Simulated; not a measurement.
# CuCrS2, a composed functional: a self-consistent calculation at fixed positions

Program: an electronic-structure code (development build), plane waves with its own PAW datasets. The cell matches entry 9012113 of the Crystallography Open Database, at 1.045 times its volume per atom.

## Input

Lengths are in Å, energies in eV and positions fractional. Keys for the starting density, mixing and convergence are left out.

```yaml
crystal:
  lattice:
    - [1.76623736, 1.0197418, 6.32412621]
    - [-1.76623736, 1.0197418, 6.32412621]
    - [0.0, -2.03947345, 6.32412621]
  atoms:
    - { symbol: Cu, position: [0.1481, 0.1481, 0.1481], spin: 1.0 }
    - { symbol: Cr, position: [0.0, 0.0, 0.0], spin: -3.0 }
    - { symbol: S, position: [0.2657, 0.2657, 0.2657] }
    - { symbol: S, position: [0.7425, 0.7425, 0.7425] }
kpoints:
  mp_grid: { grid: [4, 4, 4], shift: [0, 0, 0] }
magnetization:
  spin_polarized: true
scf:
  occupations: { method: fermi_dirac, width: 0.0151 }
hamiltonian:
  pseudopotentials: { kind: paw }
  xc:
    exchange: pbe
    correlation: pbe
    exx: { coeff: 0.39, omega: 0.217 }
basis:
  ecutwfc: 420
```

## Result

The hybrid ran on the mesh above. Its free energy and density were then corrected to a 6×6×6 mesh, by adding the change that a PBE run showed between the two meshes.

- Free energy: -11809.3469 eV per cell, -2952.3367 eV per atom (its zero depends on the PAW datasets)
- Valence electrons: 45
- k-points at the start of the run: 13
- Spin: collinear
- Total spin moment of the cell: about -3.0 μB

Electrons near each atom are the smooth valence density's integral over a sphere (radii in Å: Cu 1.40, Cr 1.40, S 1.32). The spheres may overlap, only waves up to 11 Å⁻¹ are summed, and the values aren't ionic charges. The spin moments are the program's own, from other spheres that don't overlap.

| Atom | Electrons | Spin moment, μB |
|---|---|---|
| Cu 1 | 18.58 | 0.01 |
| Cr 2 | 13.22 | -2.92 |
| S 3 | 5.51 | 0.12 |
| S 4 | 5.52 | 0.07 |

Long-wave Fourier components of the smooth valence density, as its integral over the cell times exp(-iG·r), in electrons:

| h k l | d, Å | Re | Im |
|---|---|---|---|
| 1 1 1 | 6.324 | -2.01 | -6.21 |
| 2 2 2 | 3.162 | 15.9 | 10.5 |
| 0 0 1 | 3.020 | 17.7 | -11.8 |
| 0 1 0 | 3.020 | 17.7 | -11.8 |
| 1 0 0 | 3.020 | 17.7 | -11.8 |
| 1 1 0 | 2.912 | 0.01 | -13.6 |
| 0 1 1 | 2.912 | 0.01 | -13.6 |
| 1 0 1 | 2.912 | 0.01 | -13.6 |
| 1 1 2 | 2.571 | 0.57 | 7.08 |
| 1 2 1 | 2.571 | 0.57 | 7.08 |
| 2 1 1 | 2.571 | 0.57 | 7.08 |
| 2 2 1 | 2.382 | 5.89 | 13.1 |
| 1 2 2 | 2.382 | 5.89 | 13.1 |
| 2 1 2 | 2.382 | 5.89 | 13.1 |

This state isn't known to be the ground state.
